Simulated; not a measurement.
# I4Yb4Bi8F15, a composed functional: a self-consistent calculation at fixed positions

Program: an electronic-structure code (development build), plane waves with its own PAW datasets. The cell is a crystal's, with a point defect. It was generated, and needn't be a real material.

## Input

Lengths are in Å, energies in eV and positions fractional. Keys for the starting density, mixing and convergence are left out.

```yaml
crystal:
  lattice:
    - [7.995512, -0.010743, 0.004892]
    - [-0.010743, 7.991005, 0.004568]
    - [4.003783, 0.000256, 9.832675]
  atoms:
    - { symbol: I, position: [0.243525, 0.004051, 0.494446] }
    - { symbol: I, position: [0.253081, 0.49218, 0.502649] }
    - { symbol: I, position: [0.744618, 6.2e-05, 0.502762] }
    - { symbol: I, position: [0.756431, 0.497352, 0.500045] }
    - { symbol: Yb, position: [0.00324, 0.997855, 0.995918] }
    - { symbol: Yb, position: [0.998236, 0.500326, 0.000873] }
    - { symbol: Yb, position: [0.496973, 0.998008, 0.000191] }
    - { symbol: Yb, position: [0.50108, 0.506065, 0.996732] }
    - { symbol: Bi, position: [0.384468, 0.24951, 0.740007] }
    - { symbol: Bi, position: [0.38464, 0.749315, 0.736838] }
    - { symbol: Bi, position: [0.881056, 0.254508, 0.744381] }
    - { symbol: Bi, position: [0.874764, 0.745992, 0.74748] }
    - { symbol: Bi, position: [0.115008, 0.251029, 0.258484] }
    - { symbol: Bi, position: [0.118488, 0.745748, 0.257751] }
    - { symbol: Bi, position: [0.623596, 0.248101, 0.260616] }
    - { symbol: Bi, position: [0.618004, 0.747011, 0.261272] }
    - { symbol: F, position: [0.311868, 0.997817, 0.862695] }
    - { symbol: F, position: [0.32005, 0.503107, 0.860006] }
    - { symbol: F, position: [0.807664, 0.500107, 0.87585] }
    - { symbol: F, position: [0.069913, 0.249594, 0.863945] }
    - { symbol: F, position: [0.072682, 0.750581, 0.862538] }
    - { symbol: F, position: [0.571837, 0.255278, 0.858685] }
    - { symbol: F, position: [0.579008, 0.752285, 0.86329] }
    - { symbol: F, position: [0.182719, 0.992026, 0.134314] }
    - { symbol: F, position: [0.187966, 0.505697, 0.141068] }
    - { symbol: F, position: [0.682025, 0.00405, 0.135385] }
    - { symbol: F, position: [0.67527, 0.49443, 0.140614] }
    - { symbol: F, position: [0.434692, 0.25171, 0.140424] }
    - { symbol: F, position: [0.431077, 0.750369, 0.141888] }
    - { symbol: F, position: [0.926978, 0.251024, 0.137204] }
    - { symbol: F, position: [0.936459, 0.748202, 0.141527] }
kpoints:
  mp_grid: { grid: [3, 3, 2], shift: [0.0, 0.5, 0.0] }
magnetization:
  spin_polarized: false
scf:
  occupations: { method: fermi_dirac }
  lower_state_search: "off"
hamiltonian:
  pseudopotentials: { kind: paw }
  xc: { exchange: { rpbe: 0.54, b88: 0.46 }, correlation: lyp }
basis:
  ecutwfc: 420
```

## Result

- Free energy: -196773.2010 eV per cell, -6347.5226 eV per atom (its zero depends on the PAW datasets)
- Energy extrapolated to zero smearing: -196772.7970 eV per cell
- Valence electrons: 389
- k-points at the start of the run: 10
- Spin: not polarised

Electrons near each atom are the smooth valence density's integral over a sphere (radii in Å: I 1.40, Yb 1.40, Bi 1.40, F 0.96). The spheres may overlap, only waves up to 11 Å⁻¹ are summed, and the values aren't ionic charges.

| Atom | Electrons |
|---|---|
| I 1 | 15.06 |
| I 2 | 15.06 |
| I 3 | 15.06 |
| I 4 | 15.06 |
| Yb 5 | 22.07 |
| Yb 6 | 22.08 |
| Yb 7 | 22.05 |
| Yb 8 | 22.10 |
| Bi 9 | 12.70 |
| Bi 10 | 12.70 |
| Bi 11 | 12.73 |
| Bi 12 | 12.74 |
| Bi 13 | 12.71 |
| Bi 14 | 12.73 |
| Bi 15 | 12.69 |
| Bi 16 | 12.70 |
| F 17 | 6.76 |
| F 18 | 6.75 |
| F 19 | 6.77 |
| F 20 | 6.75 |
| F 21 | 6.75 |
| F 22 | 6.75 |
| F 23 | 6.77 |
| F 24 | 6.75 |
| F 25 | 6.76 |
| F 26 | 6.74 |
| F 27 | 6.75 |
| F 28 | 6.74 |
| F 29 | 6.76 |
| F 30 | 6.76 |
| F 31 | 6.76 |

Long-wave Fourier components of the smooth valence density, as its integral over the cell times exp(-iG·r), in electrons:

| h k l | d, Å | Re | Im |
|---|---|---|---|
| 0 0 1 | 9.830 | 87.3 | -4.81 |
| 0 1 0 | 7.991 | -8.19 | 0.44 |
| 1 0 1 | 7.410 | 2.57 | -6.38 |
| 1 0 0 | 7.403 | -3.20 | -4.93 |
| 0 1 1 | 6.204 | -4.09 | -1.81 |
| 0 1 -1 | 6.197 | -4.39 | 7.68 |
| 1 -1 1 | 5.439 | 1.67 | -4.43 |
| 1 -1 0 | 5.439 | -2.94 | -6.42 |
| 1 1 1 | 5.428 | 4.87 | -8.00 |
| 1 1 0 | 5.423 | -1.64 | -8.40 |
| 1 0 2 | 5.072 | 6.00 | -0.59 |
| 1 0 -1 | 5.065 | -4.37 | -0.45 |
| 0 0 2 | 4.915 | 31.0 | -3.39 |
| 1 -1 2 | 4.284 | 8.83 | 1.33 |

This state isn't known to be the ground state.
